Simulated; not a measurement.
# CuCe7O16, r2SCAN: a self-consistent calculation at fixed positions

Program: an electronic-structure code (development build), plane waves with its own PAW datasets. The cell is a crystal's, with a point defect. It was generated, and needn't be a real material.

## Input

Lengths are in Å, energies in eV and positions fractional. Keys for the starting density, mixing and convergence are left out.

```yaml
crystal:
  lattice:
    - [0.0, 5.42840574, 5.42840574]
    - [5.42840574, 0.0, 5.42840574]
    - [5.42840574, 5.42840574, 0.0]
  atoms:
    - { symbol: Cu, position: [0.0, 0.0, 0.0], spin: 2.0 }
    - { symbol: Ce, position: [0.0, 0.0, 0.5] }
    - { symbol: Ce, position: [0.0, 0.5, 0.0] }
    - { symbol: Ce, position: [0.0, 0.5, 0.5] }
    - { symbol: Ce, position: [0.5, 0.0, 0.0] }
    - { symbol: Ce, position: [0.5, 0.0, 0.5] }
    - { symbol: Ce, position: [0.5, 0.5, 0.0] }
    - { symbol: Ce, position: [0.5, 0.5, 0.5] }
    - { symbol: O, position: [0.13165239, 0.13165239, 0.13165239] }
    - { symbol: O, position: [0.13165239, 0.13165239, 0.605042829] }
    - { symbol: O, position: [0.13165239, 0.605042829, 0.13165239] }
    - { symbol: O, position: [0.125, 0.625, 0.625] }
    - { symbol: O, position: [0.605042829, 0.13165239, 0.13165239] }
    - { symbol: O, position: [0.625, 0.125, 0.625] }
    - { symbol: O, position: [0.625, 0.625, 0.125] }
    - { symbol: O, position: [0.625, 0.625, 0.625] }
    - { symbol: O, position: [0.375, 0.375, 0.375] }
    - { symbol: O, position: [0.375, 0.375, 0.875] }
    - { symbol: O, position: [0.375, 0.875, 0.375] }
    - { symbol: O, position: [0.394957171, 0.86834761, 0.86834761] }
    - { symbol: O, position: [0.875, 0.375, 0.375] }
    - { symbol: O, position: [0.86834761, 0.394957171, 0.86834761] }
    - { symbol: O, position: [0.86834761, 0.86834761, 0.394957171] }
    - { symbol: O, position: [0.86834761, 0.86834761, 0.86834761] }
kpoints:
  mp_grid: { grid: [3, 3, 3], shift: [0.0, 0.0, 0.0] }
magnetization:
  spin_polarized: true
scf:
  occupations: { method: fermi_dirac }
hamiltonian:
  pseudopotentials: { kind: paw }
  xc: r2scan
basis:
  ecutwfc: 500
total_charge: -1
```

## Result

- Free energy: -61879.1564 eV per cell, -2578.2982 eV per atom (its zero depends on the PAW datasets)
- Energy extrapolated to zero smearing: -61879.0246 eV per cell
- Valence electrons: 200
- k-points at the start of the run: 4
- Spin: collinear
- Total spin moment of the cell: about 1.9 μB

Electrons near each atom are the smooth valence density's integral over a sphere (radii in Å: Cu 1.40, Ce 1.40, O 0.95). The spheres may overlap, only waves up to 11 Å⁻¹ are summed, and the values aren't ionic charges. The spin moments are the program's own, from other spheres that don't overlap.

| Atom | Electrons | Spin moment, μB |
|---|---|---|
| Cu 1 | 17.75 | 0.60 |
| Ce 2 | 9.45 | -0.02 |
| Ce 3 | 9.45 | -0.02 |
| Ce 4 | 9.45 | -0.02 |
| Ce 5 | 9.45 | -0.02 |
| Ce 6 | 9.45 | -0.02 |
| Ce 7 | 9.45 | -0.02 |
| Ce 8 | 9.46 | 0.00 |
| O 9 | 5.68 | 0.15 |
| O 10 | 5.68 | 0.15 |
| O 11 | 5.68 | 0.15 |
| O 12 | 5.73 | 0.04 |
| O 13 | 5.68 | 0.15 |
| O 14 | 5.73 | 0.04 |
| O 15 | 5.73 | 0.04 |
| O 16 | 5.73 | 0.04 |
| O 17 | 5.73 | 0.04 |
| O 18 | 5.73 | 0.04 |
| O 19 | 5.73 | 0.04 |
| O 20 | 5.68 | 0.15 |
| O 21 | 5.73 | 0.04 |
| O 22 | 5.68 | 0.15 |
| O 23 | 5.68 | 0.15 |
| O 24 | 5.68 | 0.15 |

Long-wave Fourier components of the smooth valence density, as its integral over the cell times exp(-iG·r), in electrons:

| h k l | d, Å | Re | Im |
|---|---|---|---|
| 0 1 0 | 6.268 | 6.33 | 0.00 |
| 1 0 0 | 6.268 | 6.33 | 0.00 |
| 1 1 1 | 6.268 | 6.33 | 0.00 |
| 0 0 1 | 6.268 | 6.33 | 0.00 |
| 0 1 1 | 5.428 | 4.86 | 0.00 |
| 1 0 1 | 5.428 | 4.86 | 0.00 |
| 1 1 0 | 5.428 | 4.86 | 0.00 |
| 1 1 2 | 3.838 | 9.68 | 0.00 |
| 1 2 1 | 3.838 | 9.68 | 0.00 |
| 1 -1 0 | 3.838 | 9.68 | 0.00 |
| 2 1 1 | 3.838 | 9.68 | 0.00 |
| 0 1 -1 | 3.838 | 9.68 | 0.00 |
| 1 0 -1 | 3.838 | 9.68 | 0.00 |
| 0 2 1 | 3.273 | 9.47 | 0.00 |

This state isn't known to be the ground state. An open f shell has many self-consistent states, and a run often ends in a higher one.
